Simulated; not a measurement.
# PtV3, PBEsol: a self-consistent calculation at fixed positions

Program: an electronic-structure code (development build), plane waves with its own PAW datasets. The cell is strained, with displaced atoms. It was generated, and needn't be a real material.

## Input

Lengths are in Å, energies in eV and positions fractional. Keys for the starting density, mixing and convergence are left out.

```yaml
crystal:
  lattice:
    - [3.874834, 0.024198, -0.091637]
    - [0.024198, 3.953428, 0.003335]
    - [-0.091637, 0.003335, 3.962409]
  atoms:
    - { symbol: Pt, position: [0.003432, 0.015729, 0.994851] }
    - { symbol: V, position: [0.008554, 0.503653, 0.501467] }
    - { symbol: V, position: [0.505818, 0.006973, 0.491005] }
    - { symbol: V, position: [0.495849, 0.493961, 0.00362] }
kpoints:
  mp_grid: { grid: [5, 5, 5], shift: [0.0, 0.5, 0.0] }
magnetization:
  spin_polarized: false
scf:
  occupations: { method: gaussian, width: 0.0458 }
  lower_state_search: "off"
hamiltonian:
  pseudopotentials: { kind: paw }
  xc: pbesol
basis:
  ecutwfc: 420
```

## Result

- Free energy: -21040.1760 eV per cell, -5260.0440 eV per atom (its zero depends on the PAW datasets)
- Energy extrapolated to zero smearing: -21040.1727 eV per cell
- Valence electrons: 57
- k-points at the start of the run: 63
- Spin: not polarised

Electrons near each atom are the smooth valence density's integral over a sphere (radii in Å: Pt 1.40, V 1.40). The spheres may overlap, only waves up to 11 Å⁻¹ are summed, and the values aren't ionic charges.

| Atom | Electrons |
|---|---|
| Pt 1 | 17.11 |
| V 2 | 12.20 |
| V 3 | 12.21 |
| V 4 | 12.21 |

Long-wave Fourier components of the smooth valence density, as its integral over the cell times exp(-iG·r), in electrons:

| h k l | d, Å | Re | Im |
|---|---|---|---|
| 0 0 1 | 3.959 | 3.43 | -0.27 |
| 0 1 0 | 3.953 | 3.35 | -1.90 |
| 1 0 0 | 3.872 | 3.37 | -0.71 |
| 1 0 -1 | 2.835 | 2.26 | -1.34 |
| 0 1 1 | 2.800 | 2.22 | -1.15 |
| 0 1 -1 | 2.795 | 2.20 | -1.12 |
| 1 1 0 | 2.783 | 2.18 | 0.54 |
| 1 -1 0 | 2.749 | 2.15 | 0.86 |
| 1 0 1 | 2.705 | 2.15 | 0.73 |
| 1 1 -1 | 2.312 | 27.6 | -1.98 |
| 1 -1 -1 | 2.296 | 27.5 | -0.04 |
| 1 1 1 | 2.243 | 26.7 | -1.11 |
| 1 -1 1 | 2.222 | 26.4 | 0.74 |
| 0 0 2 | 1.980 | 22.8 | 0.68 |

This state isn't known to be the ground state.
